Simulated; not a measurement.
# Cu2Si2Sr, r2SCAN: a self-consistent calculation at fixed positions

Program: an electronic-structure code (development build), plane waves with its own PAW datasets. The cell is strained, with displaced atoms. It was generated, and needn't be a real material.

## Input

Lengths are in Å, energies in eV and positions fractional. Keys for the starting density, mixing and convergence are left out.

```yaml
crystal:
  lattice:
    - [-0.058619, 4.292196, -0.007084]
    - [4.345765, -0.058619, -0.019173]
    - [2.166398, 2.125222, -5.075779]
  atoms:
    - { symbol: Cu, position: [0.72759, 0.250916, 0.477211] }
    - { symbol: Cu, position: [0.301111, 0.691057, 0.473331] }
    - { symbol: Si, position: [0.418713, 0.43902, 0.212495] }
    - { symbol: Si, position: [0.738467, 0.725624, 0.732938] }
    - { symbol: Sr, position: [0.980533, 0.982687, 0.000941] }
kpoints:
  mp_grid: { grid: [5, 5, 4], shift: [0.0, 0.5, 0.0] }
magnetization:
  spin_polarized: false
scf:
  occupations: { method: fermi_dirac, width: 0.142 }
  lower_state_search: "off"
hamiltonian:
  pseudopotentials: { kind: paw }
  xc: r2scan
basis:
  ecutwfc: 500
```

## Result

- Free energy: -18095.9781 eV per cell, -3619.1956 eV per atom (its zero depends on the PAW datasets)
- Energy extrapolated to zero smearing: -18095.9230 eV per cell
- Valence electrons: 56
- k-points at the start of the run: 51
- Spin: not polarised

Electrons near each atom are the smooth valence density's integral over a sphere (radii in Å: Cu 1.40, Si 1.40, Sr 1.40). The spheres may overlap, only waves up to 11 Å⁻¹ are summed, and the values aren't ionic charges.

| Atom | Electrons |
|---|---|
| Cu 1 | 18.66 |
| Cu 2 | 18.71 |
| Si 3 | 3.54 |
| Si 4 | 3.39 |
| Sr 5 | 8.15 |

Long-wave Fourier components of the smooth valence density, as the integral over the cell of the density times exp(-iG·r), in electrons:

| h k l | d, Å | Re | Im |
|---|---|---|---|
| 0 0 1 | 5.062 | -26.3 | -5.31 |
| 0 1 1 | 4.005 | 9.16 | 3.93 |
| 0 1 0 | 3.979 | -1.98 | 0.80 |
| 1 0 1 | 3.956 | 9.82 | 2.28 |
| 1 0 0 | 3.946 | -3.16 | 2.42 |
| 1 -1 0 | 3.095 | -18.9 | 7.44 |
| 1 1 1 | 3.012 | -22.6 | -7.74 |
| 0 1 2 | 2.677 | -0.47 | -2.58 |
| 1 0 2 | 2.657 | -1.01 | -0.92 |
| 0 1 -1 | 2.654 | 9.44 | -0.12 |
| 1 0 -1 | 2.648 | 11.2 | -1.82 |
| 1 -1 -1 | 2.645 | 26.5 | -10.2 |
| 1 -1 1 | 2.636 | 29.0 | -2.91 |
| 1 1 2 | 2.599 | 29.0 | 11.1 |

This state isn't known to be the ground state.
